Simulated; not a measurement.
# KO2Lu, PBE: a self-consistent calculation at fixed positions

Program: an electronic-structure code (development build), plane waves with its own PAW datasets. The cell is a crystal's, with a point defect. It was generated, and needn't be a real material.

## Input

Lengths are in Å, energies in eV and positions fractional. Keys for the starting density, mixing and convergence are left out.

```yaml
crystal:
  lattice:
    - [3.257577, -0.07581, 0.038105]
    - [-1.694442, 2.721075, -0.005458]
    - [-1.57602, 0.963048, 6.624201]
  atoms:
    - { symbol: K, position: [0.028179, 0.016091, 0.999306] }
    - { symbol: O, position: [0.168144, 0.748107, 0.661444] }
    - { symbol: O, position: [0.77798, 0.239325, 0.312924] }
    - { symbol: Lu, position: [0.534436, 0.525658, 0.500999] }
kpoints:
  mp_grid: { grid: [7, 7, 3], shift: [0.5, 0.0, 0.5] }
magnetization:
  spin_polarized: false
scf:
  occupations: { method: gaussian, width: 0.1185 }
  lower_state_search: "off"
hamiltonian:
  pseudopotentials: { kind: paw }
  xc: pbe
basis:
  ecutwfc: 420
```

## Result

- Free energy: -17409.9856 eV per cell, -4352.4964 eV per atom (its zero depends on the PAW datasets)
- Energy extrapolated to zero smearing: -17409.9856 eV per cell
- Valence electrons: 46
- k-points at the start of the run: 74
- Spin: not polarised

Electrons near each atom are the smooth valence density's integral over a sphere (radii in Å: K 1.40, O 0.95, Lu 1.40). The spheres may overlap, only waves up to 11 Å⁻¹ are summed, and the values aren't ionic charges.

| Atom | Electrons |
|---|---|
| K 1 | 7.91 |
| O 2 | 5.81 |
| O 3 | 5.72 |
| Lu 4 | 23.60 |

Long-wave Fourier components of the smooth valence density, as the integral over the cell of the density times exp(-iG·r), in electrons:

| h k l | d, Å | Re | Im |
|---|---|---|---|
| 0 0 1 | 6.637 | -20.3 | -0.30 |
| 0 0 2 | 3.319 | 18.0 | -1.10 |
| 1 -1 -1 | 2.808 | -10.9 | 0.47 |
| 1 -1 0 | 2.744 | 13.0 | -2.29 |
| 1 0 0 | 2.708 | -8.45 | 3.14 |
| 0 1 0 | 2.653 | -11.1 | 2.12 |
| 1 0 -1 | 2.611 | 11.6 | -4.82 |
| 0 1 1 | 2.595 | 12.5 | -3.93 |
| 1 -1 -2 | 2.453 | 25.8 | -1.20 |
| 1 0 1 | 2.415 | 23.6 | -2.64 |
| 0 1 -1 | 2.350 | 24.8 | -2.93 |
| 1 -1 1 | 2.330 | -5.30 | 1.77 |
| 0 1 2 | 2.235 | -4.78 | 3.20 |
| 1 0 -2 | 2.223 | -6.23 | 2.19 |

This state isn't known to be the ground state.
